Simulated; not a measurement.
# Zn2Ga2, PBE with spin-orbit coupling: a self-consistent calculation at fixed positions

Program: an electronic-structure code (development build), plane waves with its own PAW datasets. The cell is a known structure type with other elements put in, then strained and with its atoms displaced. It was generated, and needn't be a real material.

## Input

Lengths are in Å, energies in eV and positions fractional. Keys for the starting density, mixing and convergence are left out.

```yaml
crystal:
  lattice:
    - [4.221924, 0.019583, -0.02131]
    - [0.019583, 4.228229, 0.015501]
    - [-0.017391, 0.012651, 3.461482]
  atoms:
    - { symbol: Zn, position: [0.972384, 0.461173, 0.480256] }
    - { symbol: Zn, position: [0.528451, 0.00807, 0.527402] }
    - { symbol: Ga, position: [0.980543, 0.054017, 0.980944] }
    - { symbol: Ga, position: [0.456097, 0.515998, 0.998942] }
kpoints:
  mp_grid: { grid: [4, 4, 5], shift: [0.5, 0.0, 0.0] }
magnetization:
  noncollinear: true
  spin_orbit: true
scf:
  occupations: { method: fermi_dirac, width: 0.0709 }
hamiltonian:
  pseudopotentials: { kind: paw_fr }
  xc: pbe
basis:
  ecutwfc: 420
```

## Result

- Free energy: -14203.5678 eV per cell, -3550.8920 eV per atom (its zero depends on the PAW datasets)
- Energy extrapolated to zero smearing: -14203.5564 eV per cell
- Valence electrons: 50
- k-points at the start of the run: 40
- Spin: spinor wavefunctions, with every site's spin moment under 0.01 μB

Electrons near each atom are the smooth valence density's integral over a sphere (radii in Å: Zn 1.40, Ga 1.40). The spheres may overlap, only waves up to 11 Å⁻¹ are summed, and the values aren't ionic charges.

| Atom | Electrons |
|---|---|
| Zn 1 | 11.47 |
| Zn 2 | 11.39 |
| Ga 3 | 12.17 |
| Ga 4 | 12.05 |

Long-wave Fourier components of the smooth valence density, as its integral over the cell times exp(-iG·r), in electrons:

| h k l | d, Å | Re | Im |
|---|---|---|---|
| 0 1 0 | 4.228 | -0.27 | -5.33 |
| 1 0 0 | 4.222 | 0.34 | 1.86 |
| 0 0 1 | 3.461 | 1.52 | 1.67 |
| 1 1 0 | 3.001 | 1.91 | -1.88 |
| 1 -1 0 | 2.974 | -0.19 | 9.04 |
| 1 0 -1 | 2.690 | 0.32 | -2.67 |
| 0 1 1 | 2.688 | -0.51 | 3.55 |
| 0 1 -1 | 2.669 | -0.83 | -2.86 |
| 1 0 1 | 2.663 | -0.06 | -5.34 |
| 1 1 -1 | 2.270 | 28.3 | 0.39 |
| 1 -1 -1 | 2.269 | 28.1 | 4.24 |
| 1 1 1 | 2.265 | 27.4 | 1.50 |
| 1 -1 1 | 2.242 | 26.8 | 5.24 |
| 0 2 0 | 2.114 | 25.1 | -3.51 |

This state isn't known to be the ground state.
